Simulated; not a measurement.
# Tl4Zr2Se6, PBE: a self-consistent calculation at fixed positions

Program: an electronic-structure code (development build), plane waves with its own PAW datasets. The cell is a known structure type with other elements put in, then strained and with its atoms displaced. It was generated, and needn't be a real material.

## Input

Lengths are in Å, energies in eV and positions fractional. Keys for the starting density, mixing and convergence are left out.

```yaml
crystal:
  lattice:
    - [7.982812, 0.135562, -0.081048]
    - [0.064478, 3.818933, -0.014266]
    - [-1.452585, -0.0615, 11.011551]
  atoms:
    - { symbol: Tl, position: [0.076845, 0.230312, 0.658745] }
    - { symbol: Tl, position: [0.945155, 0.763301, 0.33871] }
    - { symbol: Tl, position: [0.738156, 0.250268, 0.012107] }
    - { symbol: Tl, position: [0.235763, 0.729622, 0.981582] }
    - { symbol: Zr, position: [0.414231, 0.24942, 0.342246] }
    - { symbol: Zr, position: [0.567822, 0.717229, 0.659212] }
    - { symbol: Se, position: [0.134543, 0.279917, 0.197244] }
    - { symbol: Se, position: [0.860146, 0.747077, 0.799726] }
    - { symbol: Se, position: [0.462221, 0.273843, 0.793339] }
    - { symbol: Se, position: [0.526111, 0.722263, 0.209686] }
    - { symbol: Se, position: [0.681887, 0.265027, 0.51944] }
    - { symbol: Se, position: [0.325228, 0.762637, 0.486363] }
kpoints:
  mp_grid: { grid: [3, 5, 2], shift: [0.0, 0.0, 0.0] }
magnetization:
  spin_polarized: false
scf:
  occupations: { method: fermi_dirac, width: 0.0106 }
  lower_state_search: "off"
hamiltonian:
  pseudopotentials: { kind: paw }
  xc: pbe
basis:
  ecutwfc: 420
```

## Result

- Free energy: -86968.5608 eV per cell, -7247.3801 eV per atom (its zero depends on the PAW datasets)
- Energy extrapolated to zero smearing: -86968.5608 eV per cell
- Valence electrons: 172
- k-points at the start of the run: 16
- Spin: not polarised

Electrons near each atom are the smooth valence density's integral over a sphere (radii in Å: Tl 1.40, Zr 1.40, Se 1.40). The spheres may overlap, only waves up to 11 Å⁻¹ are summed, and the values aren't ionic charges.

| Atom | Electrons |
|---|---|
| Tl 1 | 11.17 |
| Tl 2 | 11.18 |
| Tl 3 | 11.15 |
| Tl 4 | 11.14 |
| Zr 5 | 10.08 |
| Zr 6 | 10.13 |
| Se 7 | 15.06 |
| Se 8 | 15.01 |
| Se 9 | 15.14 |
| Se 10 | 15.10 |
| Se 11 | 15.19 |
| Se 12 | 15.27 |

Long-wave Fourier components of the smooth valence density, as its integral over the cell times exp(-iG·r), in electrons:

| h k l | d, Å | Re | Im |
|---|---|---|---|
| 0 0 1 | 10.996 | -13.9 | 1.02 |
| 1 0 0 | 7.901 | -20.2 | -2.91 |
| 1 0 -1 | 6.892 | 26.8 | 1.87 |
| 1 0 1 | 6.027 | -6.16 | -0.32 |
| 0 0 2 | 5.498 | -15.6 | -0.24 |
| 1 0 -2 | 4.843 | -3.22 | 0.70 |
| 1 0 2 | 4.242 | -4.68 | 1.72 |
| 2 0 0 | 3.950 | 6.70 | -1.20 |
| 2 0 -1 | 3.896 | 2.55 | -0.27 |
| 0 1 0 | 3.817 | -7.65 | 0.01 |
| 0 0 3 | 3.665 | -14.4 | 2.36 |
| 0 1 -1 | 3.614 | -6.15 | -1.20 |
| 0 1 1 | 3.599 | 0.51 | 0.56 |
| 2 0 1 | 3.562 | -16.7 | -5.15 |

This state isn't known to be the ground state.
